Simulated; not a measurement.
# V2F6, PBE +U: a self-consistent calculation at fixed positions

Program: an electronic-structure code (development build), plane waves with its own PAW datasets. The cell is a known structure type with other elements put in, at an estimated volume. It was generated, and needn't be a real material.

## Input

Lengths are in Å, energies in eV and positions fractional. Keys for the starting density, mixing and convergence are left out.

```yaml
crystal:
  lattice:
    - [0.0, 3.96371726, 3.96371726]
    - [3.96371726, 0.0, 3.96371726]
    - [3.96371726, 3.96371726, 0.0]
  symmetry: { detect: false, time_reversal: true }
  atoms:
    - { symbol: V, position: [0.0, 0.0, 0.0], spin: 2.0 }
    - { symbol: V, position: [0.5, 0.5, 0.5], spin: -2.0 }
    - { symbol: F, position: [0.75, 0.25, 0.25] }
    - { symbol: F, position: [0.25, 0.75, 0.75] }
    - { symbol: F, position: [0.25, 0.75, 0.25] }
    - { symbol: F, position: [0.75, 0.25, 0.75] }
    - { symbol: F, position: [0.25, 0.25, 0.75] }
    - { symbol: F, position: [0.75, 0.75, 0.25] }
kpoints:
  mp_grid: { grid: [4, 4, 4], shift: [0.0, 0.0, 0.0] }
magnetization:
  spin_polarized: true
scf:
  occupations: { method: gaussian, width: 0.0273 }
hamiltonian:
  pseudopotentials: { kind: paw }
  xc: pbe
  hubbard:
    projectors: all-electron-ortho-atomic
    sites: [{ species: V, l: d, u_eff: 5.87 }]
basis:
  ecutwfc: 420
```

## Result

- Free energy: -10675.6475 eV per cell, -1334.4559 eV per atom (its zero depends on the PAW datasets)
- Energy extrapolated to zero smearing: -10675.6475 eV per cell
- Valence electrons: 68
- k-points at the start of the run: 36
- Spin: collinear
- Total spin moment of the cell: about 0.0 μB

Electrons near each atom are the smooth valence density's integral over a sphere (radii in Å: V 1.40, F 0.96). The spheres may overlap, only waves up to 11 Å⁻¹ are summed, and the values aren't ionic charges. The spin moments are the program's own, from other spheres that don't overlap.

| Atom | Electrons | Spin moment, μB |
|---|---|---|
| V 1 | 12.36 | 1.58 |
| V 2 | 12.36 | -1.58 |
| F 3 | 6.76 | 0.00 |
| F 4 | 6.76 | 0.00 |
| F 5 | 6.76 | 0.00 |
| F 6 | 6.76 | 0.00 |
| F 7 | 6.76 | 0.00 |
| F 8 | 6.76 | 0.00 |

Long-wave Fourier components of the smooth valence density, as the integral over the cell of the density times exp(-iG·r), in electrons:

| h k l | d, Å | Re | Im |
|---|---|---|---|
| 0 0 1 | 4.577 | -0.04 | 0.00 |
| 1 0 0 | 4.577 | 0.04 | 0.00 |
| 0 1 1 | 3.964 | 31.1 | 0.00 |
| 1 0 1 | 3.964 | 31.1 | 0.00 |
| 1 1 0 | 3.964 | 31.1 | 0.00 |
| 0 1 -1 | 2.803 | 4.81 | 0.00 |
| 1 0 -1 | 2.803 | 4.92 | 0.00 |
| 1 1 2 | 2.803 | 4.81 | 0.00 |
| 1 -1 0 | 2.803 | 4.81 | 0.00 |
| 1 2 1 | 2.803 | 4.71 | 0.00 |
| 2 1 1 | 2.803 | 4.81 | 0.00 |
| 0 1 2 | 2.390 | -0.05 | 0.00 |
| 0 2 1 | 2.390 | 0.06 | 0.00 |
| 1 0 2 | 2.390 | -0.12 | 0.00 |

This state isn't known to be the ground state.
